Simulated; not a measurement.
# Sb2F6, r2SCAN: a self-consistent calculation at fixed positions

Program: an electronic-structure code (development build), plane waves with its own PAW datasets. The cell is a known structure type with other elements put in, at an estimated volume, with no exact symmetry. It was generated, and needn't be a real material.

## Input

Lengths are in Å, energies in eV and positions fractional. Keys for the starting density, mixing and convergence are left out.

```yaml
crystal:
  lattice:
    - [2.37910999, 3.64230995, -0.06711592]
    - [2.43193761, -3.67736301, 0.0519258]
    - [0.02227871, 0.1158511, -7.07915887]
  atoms:
    - { symbol: Sb, position: [0.207389, 0.77979, 0.74818] }
    - { symbol: Sb, position: [0.8016, 0.211933, 0.25267] }
    - { symbol: F, position: [0.612544, 0.70069, 0.753442] }
    - { symbol: F, position: [0.711423, 0.60777, 0.248391] }
    - { symbol: F, position: [0.031916, 0.444801, 0.93318] }
    - { symbol: F, position: [0.039058, 0.438665, 0.563747] }
    - { symbol: F, position: [0.448976, 0.047556, 0.073846] }
    - { symbol: F, position: [0.445873, 0.035524, 0.424547] }
kpoints:
  mp_grid: { grid: [5, 5, 3], shift: [0.0, 0.5, 0.0] }
magnetization:
  spin_polarized: false
scf:
  occupations: { method: cold, width: 0.0177 }
  lower_state_search: "off"
hamiltonian:
  pseudopotentials: { kind: paw }
  xc: r2scan
basis:
  ecutwfc: 500
```

## Result

- Free energy: -17858.9142 eV per cell, -2232.3643 eV per atom (its zero depends on the PAW datasets)
- Energy extrapolated to zero smearing: -17858.9142 eV per cell
- Valence electrons: 72
- k-points at the start of the run: 38
- Spin: not polarised

Electrons near each atom are the smooth valence density's integral over a sphere (radii in Å: Sb 1.40, F 0.96). The spheres may overlap, only waves up to 11 Å⁻¹ are summed, and the values aren't ionic charges.

| Atom | Electrons |
|---|---|
| Sb 1 | 13.45 |
| Sb 2 | 13.50 |
| F 3 | 6.78 |
| F 4 | 6.77 |
| F 5 | 6.79 |
| F 6 | 6.79 |
| F 7 | 6.78 |
| F 8 | 6.81 |

Long-wave Fourier components of the smooth valence density, as the integral over the cell of the density times exp(-iG·r), in electrons:

| h k l | d, Å | Re | Im |
|---|---|---|---|
| 0 0 1 | 7.076 | -0.14 | -0.76 |
| 0 1 0 | 4.047 | -1.70 | 2.12 |
| 1 0 0 | 3.993 | 0.40 | 2.94 |
| 1 -1 0 | 3.658 | -27.2 | 0.41 |
| 0 0 2 | 3.538 | -16.4 | 0.45 |
| 0 1 -1 | 3.532 | 20.4 | 7.12 |
| 1 0 1 | 3.513 | 19.5 | 6.32 |
| 0 1 1 | 3.494 | -20.8 | -7.04 |
| 1 0 -1 | 3.443 | -19.8 | -5.42 |
| 1 -1 1 | 3.294 | -2.32 | -0.35 |
| 1 -1 -1 | 3.207 | 2.93 | -0.94 |
| 0 1 -2 | 2.680 | 1.36 | -12.2 |
| 1 0 2 | 2.679 | 0.80 | -11.6 |
| 0 1 2 | 2.647 | 1.20 | -12.1 |

This state isn't known to be the ground state.
